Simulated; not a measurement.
# F6PdFe, PBE: a self-consistent calculation at fixed positions

Program: an electronic-structure code (development build), plane waves with its own PAW datasets. The cell is a known structure type with other elements put in, then strained and with its atoms displaced. It was generated, and needn't be a real material.

## Input

Lengths are in Å, energies in eV and positions fractional. Keys for the starting density, mixing and convergence are left out.

```yaml
crystal:
  lattice:
    - [5.058457, -0.004686, -0.003986]
    - [-2.533287, 4.401871, 0.00424]
    - [-0.001008, -2.930597, 4.728117]
  atoms:
    - { symbol: F, position: [0.234004, 0.892593, 0.754105] }
    - { symbol: F, position: [0.877333, 0.106773, 0.759005] }
    - { symbol: F, position: [0.643016, 0.515489, 0.758043] }
    - { symbol: F, position: [0.75885, 0.108524, 0.236628] }
    - { symbol: F, position: [0.115813, 0.878523, 0.223276] }
    - { symbol: F, position: [0.343926, 0.485895, 0.240291] }
    - { symbol: Pd, position: [0.005308, 0.997185, 0.998296] }
    - { symbol: Fe, position: [0.509906, 0.001568, 0.498384] }
kpoints:
  mp_grid: { grid: [4, 5, 4], shift: [0.0, 0.5, 0.0] }
magnetization:
  spin_polarized: false
scf:
  occupations: { method: fermi_dirac }
  lower_state_search: "off"
hamiltonian:
  pseudopotentials: { kind: paw }
  xc: pbe
basis:
  ecutwfc: 420
```

## Result

- Free energy: -16297.3160 eV per cell, -2037.1645 eV per atom (its zero depends on the PAW datasets)
- Energy extrapolated to zero smearing: -16297.2027 eV per cell
- Valence electrons: 76
- k-points at the start of the run: 42
- Spin: not polarised

Electrons near each atom are the smooth valence density's integral over a sphere (radii in Å: F 0.96, Pd 1.40, Fe 1.40). The spheres may overlap, only waves up to 11 Å⁻¹ are summed, and the values aren't ionic charges.

| Atom | Electrons |
|---|---|
| F 1 | 6.74 |
| F 2 | 6.72 |
| F 3 | 6.70 |
| F 4 | 6.71 |
| F 5 | 6.75 |
| F 6 | 6.72 |
| Pd 7 | 18.53 |
| Fe 8 | 15.45 |

Long-wave Fourier components of the smooth valence density, as its integral over the cell times exp(-iG·r), in electrons:

| h k l | d, Å | Re | Im |
|---|---|---|---|
| 0 0 1 | 4.730 | 3.87 | 0.13 |
| 0 1 -1 | 4.201 | 2.54 | 0.14 |
| 1 -1 0 | 4.195 | 3.32 | 0.15 |
| 1 0 0 | 4.186 | 3.56 | 0.27 |
| 0 1 0 | 3.741 | 31.8 | 0.54 |
| 1 0 -1 | 3.729 | 31.7 | -1.38 |
| 1 -1 1 | 3.729 | 32.5 | -0.42 |
| 1 -1 -1 | 2.761 | 15.4 | -2.42 |
| 0 1 -2 | 2.760 | 15.3 | 0.53 |
| 1 0 1 | 2.756 | 16.8 | -1.15 |
| 1 -2 1 | 2.539 | 6.64 | -1.03 |
| 1 1 -1 | 2.535 | 6.55 | -1.27 |
| 2 -1 0 | 2.529 | 7.64 | -2.21 |
| 0 1 1 | 2.386 | -0.52 | 0.84 |

This state isn't known to be the ground state.
